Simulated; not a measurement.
# CoSe4SnAg2, r2SCAN with spin-orbit coupling: a self-consistent calculation at fixed positions

Program: an electronic-structure code (development build), plane waves with its own PAW datasets. The cell is a known structure type with other elements put in, then strained and with its atoms displaced. It was generated, and needn't be a real material.

## Input

Lengths are in Å, energies in eV and positions fractional. Keys for the starting density, mixing and convergence are left out.

```yaml
crystal:
  lattice:
    - [0.181515, 5.653093, -0.03011]
    - [5.678033, 0.181515, -0.084137]
    - [3.013758, 2.94736, -5.929522]
  atoms:
    - { symbol: Co, position: [0.977559, 0.027638, 0.021378], spin: 3, spin_axis: [-0.66852, -0.13499, 0.73134] }
    - { symbol: Se, position: [0.366685, 0.34041, 0.766556] }
    - { symbol: Se, position: [0.636905, 0.089355, 0.239367] }
    - { symbol: Se, position: [0.945135, 0.915611, 0.716435] }
    - { symbol: Se, position: [0.060261, 0.65812, 0.267799] }
    - { symbol: Sn, position: [0.487916, 0.499166, 0.002877] }
    - { symbol: Ag, position: [0.729229, 0.265545, 0.509306] }
    - { symbol: Ag, position: [0.199423, 0.742706, 0.485294] }
kpoints:
  mp_grid: { grid: [4, 4, 3], shift: [0.5, 0.0, 0.5] }
magnetization:
  noncollinear: true
  spin_orbit: true
scf:
  occupations: { method: fermi_dirac }
hamiltonian:
  pseudopotentials: { kind: paw_fr }
  xc: r2scan
basis:
  ecutwfc: 500
```

## Result

- Free energy: -48250.1051 eV per cell, -6031.2631 eV per atom (its zero depends on the PAW datasets)
- Energy extrapolated to zero smearing: -48250.0645 eV per cell
- Valence electrons: 133
- k-points at the start of the run: 48
- Spin: spinor wavefunctions
- Total spin moment of the cell: about (-1.7, -0.3, 1.9) μB

Electrons near each atom are the smooth valence density's integral over a sphere (radii in Å: Co 1.39, Se 1.40, Sn 1.40, Ag 1.40). The spheres may overlap, only waves up to 11 Å⁻¹ are summed, and the values aren't ionic charges. The spin moments are the program's own, under a smooth weight round each atom that overlaps its neighbours', so an atom can show some of a neighbour's spin and they needn't add up to the total.

| Atom | Electrons | Spin moment (x, y, z), μB |
|---|---|---|
| Co 1 | 16.90 | -1.33, -0.27, 1.46 |
| Se 2 | 15.29 | -0.04, -0.01, 0.04 |
| Se 3 | 15.43 | -0.08, -0.02, 0.09 |
| Se 4 | 15.21 | -0.03, -0.01, 0.03 |
| Se 5 | 15.40 | -0.04, -0.01, 0.04 |
| Sn 6 | 12.14 | -0.01, 0.00, 0.01 |
| Ag 7 | 18.33 | -0.02, -0.01, 0.02 |
| Ag 8 | 18.43 | -0.02, 0.00, 0.03 |

Long-wave Fourier components of the smooth valence density, as its integral over the cell times exp(-iG·r), in electrons:

| h k l | d, Å | Re | Im |
|---|---|---|---|
| 0 0 1 | 5.870 | -8.70 | -3.09 |
| 0 1 1 | 5.162 | 15.3 | -8.82 |
| 1 0 1 | 5.105 | 3.92 | -2.86 |
| 1 0 0 | 5.069 | 14.4 | 1.74 |
| 0 1 0 | 5.048 | 10.0 | -3.01 |
| 1 1 1 | 4.133 | -3.38 | -0.27 |
| 1 -1 0 | 3.877 | -3.15 | -10.2 |
| 1 1 2 | 3.424 | 47.6 | -43.8 |
| 1 1 0 | 3.337 | 48.5 | 48.6 |
| 0 1 2 | 3.264 | -7.82 | -12.6 |
| 1 -1 -1 | 3.256 | 44.7 | -28.7 |
| 1 0 2 | 3.230 | 10.7 | -2.68 |
| 1 -1 1 | 3.216 | 46.5 | 53.1 |
| 1 0 -1 | 3.203 | -10.3 | 2.20 |

This state isn't known to be the ground state.
